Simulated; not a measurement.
# Ca2H2Tl2, PBE: a self-consistent calculation at fixed positions

Program: an electronic-structure code (development build), plane waves with its own PAW datasets. The cell is a known structure type with other elements put in, then strained and with its atoms displaced. It was generated, and needn't be a real material.

## Input

Lengths are in Å, energies in eV and positions fractional. Keys for the starting density, mixing and convergence are left out.

```yaml
crystal:
  lattice:
    - [3.906481, -0.029141, 0.001954]
    - [-0.029141, 3.843589, 0.022962]
    - [0.004293, 0.05043, 8.66773]
  atoms:
    - { symbol: Ca, position: [0.9635, 0.499715, 0.144282] }
    - { symbol: Ca, position: [0.499028, 0.055402, 0.844267] }
    - { symbol: H, position: [0.988555, 0.99935, 0.993103] }
    - { symbol: H, position: [0.538359, 0.530914, 0.00855] }
    - { symbol: Tl, position: [0.034221, 0.483527, 0.679521] }
    - { symbol: Tl, position: [0.45037, 0.012427, 0.322285] }
kpoints:
  mp_grid: { grid: [5, 5, 2], shift: [0.5, 0.0, 0.0] }
magnetization:
  spin_polarized: false
scf:
  occupations: { method: fermi_dirac }
  lower_state_search: "off"
hamiltonian:
  pseudopotentials: { kind: paw }
  xc: pbe
basis:
  ecutwfc: 420
```

## Result

- Free energy: -26554.9263 eV per cell, -4425.8210 eV per atom (its zero depends on the PAW datasets)
- Energy extrapolated to zero smearing: -26554.8908 eV per cell
- Valence electrons: 48
- k-points at the start of the run: 26
- Spin: not polarised

Electrons near each atom are the smooth valence density's integral over a sphere (radii in Å: Ca 1.40, H 0.66, Tl 1.40). The spheres may overlap, only waves up to 11 Å⁻¹ are summed, and the values aren't ionic charges.

| Atom | Electrons |
|---|---|
| Ca 1 | 8.53 |
| Ca 2 | 8.53 |
| H 3 | 0.65 |
| H 4 | 0.66 |
| Tl 5 | 11.30 |
| Tl 6 | 11.26 |

Long-wave Fourier components of the smooth valence density, as its integral over the cell times exp(-iG·r), in electrons:

| h k l | d, Å | Re | Im |
|---|---|---|---|
| 0 0 1 | 8.667 | 2.28 | 0.44 |
| 0 0 2 | 4.334 | -14.3 | -0.21 |
| 1 0 0 | 3.906 | 0.06 | -2.74 |
| 0 1 0 | 3.843 | -0.38 | -3.71 |
| 1 0 1 | 3.563 | 0.79 | 6.96 |
| 1 0 -1 | 3.560 | -0.23 | -1.00 |
| 0 1 1 | 3.529 | 1.34 | -4.84 |
| 0 1 -1 | 3.498 | -2.64 | 3.98 |
| 1 0 2 | 2.903 | 2.33 | -17.8 |
| 1 0 -2 | 2.900 | -1.17 | 22.1 |
| 0 1 2 | 2.892 | 1.10 | 22.0 |
| 0 0 3 | 2.889 | 4.13 | -1.37 |
| 0 1 -2 | 2.859 | -2.07 | -18.6 |
| 1 -1 0 | 2.760 | -20.1 | -3.37 |

This state isn't known to be the ground state.
